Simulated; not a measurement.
# Ir4Sb4Co4, LDA: a self-consistent calculation at fixed positions

Program: an electronic-structure code (development build), plane waves with its own PAW datasets. The cell is a known structure type with other elements put in, at an estimated volume. It was generated, and needn't be a real material.

## Input

Lengths are in Å, energies in eV and positions fractional. Keys for the starting density, mixing and convergence are left out.

```yaml
crystal:
  lattice:
    - [5.61972554, 0.0, 0.0]
    - [0.0, 5.61972554, 0.0]
    - [0.0, 0.0, 5.61972554]
  atoms:
    - { symbol: Ir, position: [0.9933, 0.2612, 0.0022] }
    - { symbol: Ir, position: [0.0067, 0.7388, 0.5022] }
    - { symbol: Ir, position: [0.5067, 0.2612, 0.5022] }
    - { symbol: Ir, position: [0.4933, 0.7388, 0.0022] }
    - { symbol: Sb, position: [0.3776, 0.6276, 0.3776] }
    - { symbol: Sb, position: [0.6224, 0.3724, 0.8776] }
    - { symbol: Sb, position: [0.1224, 0.6276, 0.8776] }
    - { symbol: Sb, position: [0.8776, 0.3724, 0.3776] }
    - { symbol: Co, position: [0.6224, 0.8724, 0.6224] }
    - { symbol: Co, position: [0.3776, 0.1276, 0.1224] }
    - { symbol: Co, position: [0.8776, 0.8724, 0.1224] }
    - { symbol: Co, position: [0.1224, 0.1276, 0.6224] }
kpoints:
  mp_grid: { grid: [3, 3, 3], shift: [0.0, 0.0, 0.0] }
magnetization:
  spin_polarized: false
scf:
  occupations: { method: fermi_dirac }
  lower_state_search: "off"
hamiltonian:
  pseudopotentials: { kind: paw }
  xc: lda
basis:
  ecutwfc: 420
```

## Result

- Free energy: -92233.1959 eV per cell, -7686.0997 eV per atom (its zero depends on the PAW datasets)
- Energy extrapolated to zero smearing: -92232.9252 eV per cell
- Valence electrons: 196
- k-points at the start of the run: 8
- Spin: not polarised

Electrons near each atom are the smooth valence density's integral over a sphere (radii in Å: Ir 1.40, Sb 1.40, Co 1.39). The spheres may overlap, only waves up to 11 Å⁻¹ are summed, and the values aren't ionic charges.

| Atom | Electrons |
|---|---|
| Ir 1 | 17.01 |
| Ir 2 | 17.01 |
| Ir 3 | 17.01 |
| Ir 4 | 17.01 |
| Sb 5 | 14.18 |
| Sb 6 | 14.18 |
| Sb 7 | 14.18 |
| Sb 8 | 14.18 |
| Co 9 | 17.06 |
| Co 10 | 17.06 |
| Co 11 | 17.06 |
| Co 12 | 17.06 |

Long-wave Fourier components of the smooth valence density, as its integral over the cell times exp(-iG·r), in electrons:

| h k l | d, Å | Re | Im |
|---|---|---|---|
| 0 1 0 | 5.620 | 3.94 | 0.00 |
| 1 1 0 | 3.974 | -4.66 | 0.00 |
| 1 -1 0 | 3.974 | 4.66 | 0.00 |
| 1 1 1 | 3.245 | 4.66 | -9.35 |
| 1 1 -1 | 3.245 | -4.66 | -9.35 |
| 1 -1 1 | 3.245 | -4.66 | 9.35 |
| 1 -1 -1 | 3.245 | 4.66 | 9.35 |
| 0 0 2 | 2.810 | 40.3 | -16.3 |
| 0 2 0 | 2.810 | -39.9 | 0.00 |
| 2 0 0 | 2.810 | 40.2 | 0.00 |
| 0 1 2 | 2.513 | -2.17 | -52.6 |
| 0 1 -2 | 2.513 | -2.17 | 52.6 |
| 1 2 0 | 2.513 | -52.9 | 0.00 |
| 1 -2 0 | 2.513 | 52.9 | 0.00 |

This state isn't known to be the ground state.
